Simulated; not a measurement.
# Sc, RPBE: a self-consistent calculation at fixed positions

Program: an electronic-structure code (development build), plane waves with its own PAW datasets. The system is an isolated atom, molecule or cluster in a periodic box.

## Input

Lengths are in Å, energies in eV and positions fractional. Keys for the starting density, mixing and convergence are left out.

```yaml
crystal:
  lattice:
    - [9.921735, 0.0, 0.0]
    - [0.0, 10.489155, 0.0]
    - [0.0, 0.0, 10.344185]
  atoms:
    - { symbol: Sc, position: [0.317306, 0.476302, 0.117668] }
kpoints:
  mp_grid: { grid: [1, 1, 1], shift: [0.0, 0.0, 0.0] }
magnetization:
  spin_polarized: false
scf:
  occupations: { method: gaussian, width: 0.0438 }
  lower_state_search: "off"
hamiltonian:
  pseudopotentials: { kind: paw }
  xc: rpbe
basis:
  ecutwfc: 420
```

## Result

- Free energy: -2135.9729 eV per cell, -2135.9729 eV per atom (its zero depends on the PAW datasets)
- Energy extrapolated to zero smearing: -2135.9457 eV per cell
- Valence electrons: 11
- k-points at the start of the run: 1
- Spin: not polarised

Electrons near each atom are the smooth valence density's integral over a sphere (radii in Å: Sc 1.40). The spheres may overlap, only waves up to 11 Å⁻¹ are summed, and the values aren't ionic charges.

| Atom | Electrons |
|---|---|
| Sc 1 | 9.17 |

Long-wave Fourier components of the smooth valence density, as its integral over the cell times exp(-iG·r), in electrons:

| h k l | d, Å | Re | Im |
|---|---|---|---|
| 0 1 0 | 10.489 | -10.1 | -1.52 |
| 0 0 1 | 10.344 | 7.55 | -6.89 |
| 1 0 0 | 9.922 | -4.17 | -9.26 |
| 0 1 1 | 7.365 | -7.96 | 5.34 |
| 0 1 -1 | 7.365 | -6.05 | -7.44 |
| 1 1 0 | 7.208 | 2.58 | 9.18 |
| 1 -1 0 | 7.208 | 5.16 | 8.02 |
| 1 0 1 | 7.160 | -8.74 | -3.78 |
| 1 0 -1 | 7.160 | 2.96 | -9.05 |
| 1 1 1 | 5.914 | 7.64 | 4.76 |
| 1 1 -1 | 5.914 | -4.04 | 8.04 |
| 1 -1 1 | 5.914 | 8.70 | 2.31 |
| 1 -1 -1 | 5.914 | -1.50 | 8.87 |
| 0 2 0 | 5.245 | 8.24 | 2.53 |

A later search on this cell and these settings reached a state 36 meV per atom lower, so the state above isn't the ground state.
